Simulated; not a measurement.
# O2S6Sr6P2, r2SCAN: a self-consistent calculation at fixed positions

Program: an electronic-structure code (development build), plane waves with its own PAW datasets. The cell is a known structure type with other elements put in, then strained and with its atoms displaced. It was generated, and needn't be a real material.

## Input

Lengths are in Å, energies in eV and positions fractional. Keys for the starting density, mixing and convergence are left out.

```yaml
crystal:
  lattice:
    - [5.130785, 6.240038, -0.011968]
    - [5.102938, -6.2171, -0.006538]
    - [0.011543, 0.00279, -6.397159]
  atoms:
    - { symbol: O, position: [0.818863, 0.187906, 0.381369] }
    - { symbol: O, position: [0.189548, 0.799423, 0.861576] }
    - { symbol: S, position: [0.637858, 0.373329, 0.738934] }
    - { symbol: S, position: [0.380608, 0.629223, 0.232618] }
    - { symbol: Sr, position: [0.293017, 0.068092, 0.735523] }
    - { symbol: Sr, position: [0.686256, 0.920846, 0.234076] }
    - { symbol: Sr, position: [0.922476, 0.67876, 0.766255] }
    - { symbol: Sr, position: [0.079724, 0.305578, 0.268682] }
    - { symbol: S, position: [0.684943, 0.956919, 0.770365] }
    - { symbol: S, position: [0.314648, 0.069991, 0.269401] }
    - { symbol: S, position: [0.02059, 0.320374, 0.761444] }
    - { symbol: S, position: [0.952459, 0.678772, 0.285394] }
    - { symbol: P, position: [0.803979, 0.209779, 0.63768] }
    - { symbol: P, position: [0.209604, 0.809988, 0.168933] }
    - { symbol: Sr, position: [0.380098, 0.654719, 0.73479] }
    - { symbol: Sr, position: [0.630423, 0.368306, 0.180984] }
kpoints:
  mp_grid: { grid: [3, 3, 3], shift: [0.0, 0.5, 0.5] }
magnetization:
  spin_polarized: false
scf:
  occupations: { method: fermi_dirac }
  lower_state_search: "off"
hamiltonian:
  pseudopotentials: { kind: paw }
  xc: r2scan
basis:
  ecutwfc: 500
```

## Result

- Free energy: -29438.8350 eV per cell, -1839.9272 eV per atom (its zero depends on the PAW datasets)
- Energy extrapolated to zero smearing: -29438.7077 eV per cell
- Valence electrons: 118
- k-points at the start of the run: 14
- Spin: not polarised

Electrons near each atom are the smooth valence density's integral over a sphere (radii in Å: O 0.95, S 1.32, Sr 1.40, P 1.39). The spheres may overlap, only waves up to 11 Å⁻¹ are summed, and the values aren't ionic charges.

| Atom | Electrons |
|---|---|
| O 1 | 5.86 |
| O 2 | 5.76 |
| S 3 | 5.48 |
| S 4 | 5.40 |
| Sr 5 | 8.06 |
| Sr 6 | 8.03 |
| Sr 7 | 8.08 |
| Sr 8 | 8.10 |
| S 9 | 5.39 |
| S 10 | 5.43 |
| S 11 | 5.59 |
| S 12 | 5.35 |
| P 13 | 5.95 |
| P 14 | 4.79 |
| Sr 15 | 8.09 |
| Sr 16 | 8.02 |

Long-wave Fourier components of the smooth valence density, as its integral over the cell times exp(-iG·r), in electrons:

| h k l | d, Å | Re | Im |
|---|---|---|---|
| 1 0 0 | 7.925 | 3.12 | 0.97 |
| 0 1 0 | 7.890 | 2.57 | 0.34 |
| 0 0 1 | 6.397 | 0.98 | 0.93 |
| 1 -1 0 | 6.229 | -16.0 | 0.00 |
| 1 1 0 | 5.117 | 7.66 | -4.11 |
| 1 0 1 | 4.986 | 1.90 | -4.87 |
| 0 1 1 | 4.974 | -9.84 | 9.36 |
| 1 0 -1 | 4.970 | -8.43 | -6.52 |
| 0 1 -1 | 4.964 | 6.36 | 10.1 |
| 1 -1 1 | 4.465 | 8.27 | -10.8 |
| 1 -1 -1 | 4.461 | -7.80 | -4.19 |
| 1 1 1 | 4.003 | 3.89 | 4.09 |
| 1 1 -1 | 3.989 | -0.39 | -0.12 |
| 2 0 0 | 3.962 | -13.0 | 0.63 |

This state isn't known to be the ground state.
